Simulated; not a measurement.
# Te4Au2Cl2, r2SCAN: a self-consistent calculation at fixed positions

Program: an electronic-structure code (development build), plane waves with its own PAW datasets. The cell is strained, with displaced atoms. It was generated, and needn't be a real material.

## Input

Lengths are in Å, energies in eV and positions fractional. Keys for the starting density, mixing and convergence are left out.

```yaml
crystal:
  lattice:
    - [3.912385, 0.018103, -0.041239]
    - [1.929472, -5.815074, -0.016253]
    - [0.089998, 0.006456, -8.47474]
  atoms:
    - { symbol: Te, position: [0.615767, 0.788623, 0.94669] }
    - { symbol: Te, position: [0.394809, 0.220748, 0.44628] }
    - { symbol: Te, position: [0.379532, 0.234291, 0.053192] }
    - { symbol: Te, position: [0.607126, 0.782736, 0.554771] }
    - { symbol: Au, position: [0.091079, 0.822281, 0.750401] }
    - { symbol: Au, position: [0.916053, 0.182386, 0.25091] }
    - { symbol: Cl, position: [0.841604, 0.324219, 0.754002] }
    - { symbol: Cl, position: [0.165449, 0.680515, 0.251766] }
kpoints:
  mp_grid: { grid: [5, 3, 2], shift: [0.0, 0.0, 0.5] }
magnetization:
  spin_polarized: false
scf:
  occupations: { method: fermi_dirac, width: 0.0255 }
  lower_state_search: "off"
hamiltonian:
  pseudopotentials: { kind: paw }
  xc: r2scan
basis:
  ecutwfc: 500
```

## Result

- Free energy: -56475.0847 eV per cell, -7059.3856 eV per atom (its zero depends on the PAW datasets)
- Energy extrapolated to zero smearing: -56475.0847 eV per cell
- Valence electrons: 116
- k-points at the start of the run: 15
- Spin: not polarised

Electrons near each atom are the smooth valence density's integral over a sphere (radii in Å: Te 1.40, Au 1.40, Cl 1.28). The spheres may overlap, only waves up to 11 Å⁻¹ are summed, and the values aren't ionic charges.

| Atom | Electrons |
|---|---|
| Te 1 | 14.18 |
| Te 2 | 14.19 |
| Te 3 | 14.15 |
| Te 4 | 14.19 |
| Au 5 | 18.15 |
| Au 6 | 18.14 |
| Cl 7 | 6.21 |
| Cl 8 | 6.21 |

Long-wave Fourier components of the smooth valence density, as its integral over the cell times exp(-iG·r), in electrons:

| h k l | d, Å | Re | Im |
|---|---|---|---|
| 0 0 1 | 8.473 | 0.09 | 0.10 |
| 0 1 0 | 5.824 | 18.6 | -0.51 |
| 0 1 -1 | 4.803 | 33.9 | -1.22 |
| 0 1 1 | 4.796 | -35.1 | 0.69 |
| 0 0 2 | 4.237 | -2.61 | 0.50 |
| 1 0 0 | 3.718 | -5.28 | -0.75 |
| 1 1 0 | 3.698 | -6.21 | 0.24 |
| 1 0 1 | 3.431 | -1.38 | -0.46 |
| 0 1 -2 | 3.428 | -1.89 | -0.93 |
| 0 1 2 | 3.424 | -1.19 | 0.49 |
| 1 1 1 | 3.414 | 0.67 | 0.45 |
| 1 0 -1 | 3.380 | 3.11 | 0.03 |
| 1 1 -1 | 3.365 | -1.86 | 0.63 |
| 0 2 0 | 2.912 | -52.6 | 3.38 |

This state isn't known to be the ground state.
